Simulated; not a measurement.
# Pb2EuPtO4, PBE: a self-consistent calculation at fixed positions

Program: an electronic-structure code (development build), plane waves with its own PAW datasets. The cell is a known structure type with other elements put in, at an estimated volume. It was generated, and needn't be a real material.

## Input

Lengths are in Å, energies in eV and positions fractional. Keys for the starting density, mixing and convergence are left out.

```yaml
crystal:
  lattice:
    - [3.67505, 0.0, 0.0]
    - [0.0, 3.67505, 0.0]
    - [0.0, 0.0, 8.955605]
  atoms:
    - { symbol: Pb, position: [0.5, 0.5, 0.7392] }
    - { symbol: Pb, position: [0.5, 0.5, 0.2608] }
    - { symbol: Eu, position: [0.0, 0.0, 0.0] }
    - { symbol: Pt, position: [0.0, 0.0, 0.5] }
    - { symbol: O, position: [0.5, 0.0, 0.854] }
    - { symbol: O, position: [0.0, 0.5, 0.854] }
    - { symbol: O, position: [0.5, 0.0, 0.146] }
    - { symbol: O, position: [0.0, 0.5, 0.146] }
kpoints:
  mp_grid: { grid: [5, 5, 2], shift: [0.0, 0.0, 0.0] }
magnetization:
  spin_polarized: false
scf:
  occupations: { method: fermi_dirac, width: 0.0856 }
  lower_state_search: "off"
hamiltonian:
  pseudopotentials: { kind: paw }
  xc: pbe
basis:
  ecutwfc: 420
```

## Result

- Free energy: -47363.7561 eV per cell, -5920.4695 eV per atom (its zero depends on the PAW datasets)
- Energy extrapolated to zero smearing: -47363.5095 eV per cell
- Valence electrons: 87
- k-points at the start of the run: 12
- Spin: not polarised

Electrons near each atom are the smooth valence density's integral over a sphere (radii in Å: Pb 1.40, Eu 1.40, Pt 1.40, O 0.95). The spheres may overlap, only waves up to 11 Å⁻¹ are summed, and the values aren't ionic charges.

| Atom | Electrons |
|---|---|
| Pb 1 | 12.30 |
| Pb 2 | 12.30 |
| Eu 3 | 15.17 |
| Pt 4 | 16.60 |
| O 5 | 5.80 |
| O 6 | 5.80 |
| O 7 | 5.80 |
| O 8 | 5.80 |

Long-wave Fourier components of the smooth valence density, as its integral over the cell times exp(-iG·r), in electrons:

| h k l | d, Å | Re | Im |
|---|---|---|---|
| 0 0 1 | 8.956 | 11.1 | 0.00 |
| 0 0 2 | 4.478 | 1.27 | 0.00 |
| 0 1 0 | 3.675 | 6.26 | 0.00 |
| 1 0 0 | 3.675 | 6.26 | 0.00 |
| 0 1 1 | 3.400 | -0.10 | 0.00 |
| 0 1 -1 | 3.400 | -0.10 | 0.00 |
| 1 0 1 | 3.400 | -0.10 | 0.00 |
| 1 0 -1 | 3.400 | -0.10 | 0.00 |
| 0 0 3 | 2.985 | -14.7 | 0.00 |
| 0 1 2 | 2.841 | 33.4 | 0.00 |
| 0 1 -2 | 2.841 | 33.4 | 0.00 |
| 1 0 2 | 2.841 | 33.4 | 0.00 |
| 1 0 -2 | 2.841 | 33.4 | 0.00 |
| 1 1 0 | 2.599 | 14.1 | 0.00 |

This state isn't known to be the ground state.
